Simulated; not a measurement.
# Ti4Cd4, r2SCAN: a self-consistent calculation at fixed positions

Program: an electronic-structure code (development build), plane waves with its own PAW datasets. The cell is strained, with displaced atoms. It was generated, and needn't be a real material.

## Input

Lengths are in Å, energies in eV and positions fractional. Keys for the starting density, mixing and convergence are left out.

```yaml
crystal:
  lattice:
    - [5.924037, 0.074555, 0.108481]
    - [0.037277, 2.925951, -0.011813]
    - [0.167242, -0.036423, 8.959444]
  atoms:
    - { symbol: Ti, position: [0.998199, 0.476491, 0.604647] }
    - { symbol: Ti, position: [0.500149, 0.491027, 0.612939] }
    - { symbol: Ti, position: [0.258053, 0.983165, 0.385041] }
    - { symbol: Ti, position: [0.756167, 0.002007, 0.401775] }
    - { symbol: Cd, position: [0.998574, 0.497928, 0.133897] }
    - { symbol: Cd, position: [0.48316, 0.521508, 0.138404] }
    - { symbol: Cd, position: [0.259079, 0.011836, 0.866347] }
    - { symbol: Cd, position: [0.753967, 0.996886, 0.875481] }
kpoints:
  mp_grid: { grid: [3, 6, 2], shift: [0.0, 0.5, 0.5] }
magnetization:
  spin_polarized: false
scf:
  occupations: { method: gaussian, width: 0.0101 }
  lower_state_search: "off"
hamiltonian:
  pseudopotentials: { kind: paw }
  xc: r2scan
basis:
  ecutwfc: 500
```

## Result

- Free energy: -43090.5311 eV per cell, -5386.3164 eV per atom (its zero depends on the PAW datasets)
- Energy extrapolated to zero smearing: -43090.5311 eV per cell
- Valence electrons: 128
- k-points at the start of the run: 18
- Spin: not polarised

Electrons near each atom are the smooth valence density's integral over a sphere (radii in Å: Ti 1.40, Cd 1.40). The spheres may overlap, only waves up to 11 Å⁻¹ are summed, and the values aren't ionic charges.

| Atom | Electrons |
|---|---|
| Ti 1 | 10.80 |
| Ti 2 | 10.79 |
| Ti 3 | 10.79 |
| Ti 4 | 10.83 |
| Cd 5 | 18.82 |
| Cd 6 | 18.84 |
| Cd 7 | 18.82 |
| Cd 8 | 18.80 |

Long-wave Fourier components of the smooth valence density, as its integral over the cell times exp(-iG·r), in electrons:

| h k l | d, Å | Re | Im |
|---|---|---|---|
| 0 0 1 | 8.955 | 16.0 | -0.89 |
| 1 0 0 | 5.920 | -0.60 | -1.57 |
| 1 0 1 | 5.025 | -1.68 | -1.55 |
| 1 0 -1 | 4.856 | 1.31 | -0.59 |
| 0 0 2 | 4.477 | 1.96 | 0.05 |
| 1 0 2 | 3.636 | 0.81 | 3.12 |
| 1 0 -2 | 3.509 | 2.82 | 4.26 |
| 0 0 3 | 2.985 | -30.5 | 2.69 |
| 2 0 0 | 2.960 | -0.14 | 6.68 |
| 0 1 0 | 2.925 | 0.14 | 0.11 |
| 2 0 1 | 2.842 | 0.49 | -18.7 |
| 0 1 -1 | 2.788 | -2.27 | -19.7 |
| 2 0 -1 | 2.780 | -2.25 | 22.9 |
| 0 1 1 | 2.773 | 3.74 | 21.9 |

This state isn't known to be the ground state.
